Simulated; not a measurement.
# C3N3FH, a composed functional: a self-consistent calculation at fixed positions

Program: an electronic-structure code (development build), plane waves with its own PAW datasets. The system is an isolated atom, molecule or cluster in a periodic box.

## Input

Lengths are in Å, energies in eV and positions fractional. Keys for the starting density, mixing and convergence are left out.

```yaml
crystal:
  lattice:
    - [11.885162, 0.0, 0.0]
    - [0.0, 11.005562, 0.0]
    - [0.0, 0.0, 9.584874]
  atoms:
    - { symbol: C, position: [0.550521824, 0.492075083, 0.538729862] }
    - { symbol: C, position: [0.480743736, 0.570109086, 0.458483108] }
    - { symbol: "N", position: [0.374462048, 0.530498091, 0.429977639] }
    - { symbol: "N", position: [0.343641073, 0.419030806, 0.469838448] }
    - { symbol: C, position: [0.41067598, 0.34731942, 0.54222463], spin: 1.0 }
    - { symbol: "N", position: [0.512356089, 0.388539567, 0.587642273] }
    - { symbol: F, position: [0.656358927, 0.532497815, 0.570377547] }
    - { symbol: H, position: [0.512317829, 0.65268058, 0.412357727] }
kpoints:
  mp_grid: { grid: [1, 1, 1], shift: [0.0, 0.0, 0.0] }
magnetization:
  spin_polarized: true
scf:
  occupations: { method: cold, width: 0.0804 }
hamiltonian:
  pseudopotentials: { kind: paw }
  xc: { exchange: r2scan, correlation: pbe }
basis:
  ecutwfc: 500
```

## Result

- Free energy: -2729.4071 eV per cell, -341.1759 eV per atom (its zero depends on the PAW datasets)
- Energy extrapolated to zero smearing: -2729.4071 eV per cell
- Valence electrons: 35
- k-points at the start of the run: 1
- Spin: collinear
- Total spin moment of the cell: about 1.0 μB

Electrons near each atom are the smooth valence density's integral over a sphere (radii in Å: C 1.06, N 1.02, F 0.96, H 0.66). The spheres may overlap, only waves up to 11 Å⁻¹ are summed, and the values aren't ionic charges. The spin moments are the program's own, from other spheres that don't overlap.

| Atom | Electrons | Spin moment, μB |
|---|---|---|
| C 1 | 5.10 | 0.03 |
| C 2 | 4.76 | -0.01 |
| N 3 | 5.42 | 0.06 |
| N 4 | 5.54 | 0.01 |
| C 5 | 4.55 | 0.29 |
| N 6 | 5.49 | 0.04 |
| F 7 | 6.84 | 0.00 |
| H 8 | 0.88 | 0.01 |

Long-wave Fourier components of the smooth valence density, as its integral over the cell times exp(-iG·r), in electrons:

| h k l | d, Å | Re | Im |
|---|---|---|---|
| 1 0 0 | 11.885 | -26.3 | -2.72 |
| 0 1 0 | 11.006 | -29.4 | -4.16 |
| 0 0 1 | 9.585 | -30.9 | 2.92 |
| 1 1 0 | 8.075 | 18.2 | 4.72 |
| 1 -1 0 | 8.075 | 25.3 | -2.02 |
| 1 0 1 | 7.461 | 18.4 | 0.22 |
| 1 0 -1 | 7.461 | 27.9 | 5.07 |
| 0 1 1 | 7.228 | 28.6 | 1.47 |
| 0 1 -1 | 7.228 | 23.5 | 5.87 |
| 1 1 1 | 6.176 | -14.0 | -3.16 |
| 1 1 -1 | 6.176 | -17.8 | -5.37 |
| 1 -1 1 | 6.176 | -15.2 | 3.91 |
| 1 -1 -1 | 6.176 | -29.8 | -0.87 |
| 2 0 0 | 5.943 | 8.20 | 3.55 |

This state isn't known to be the ground state.
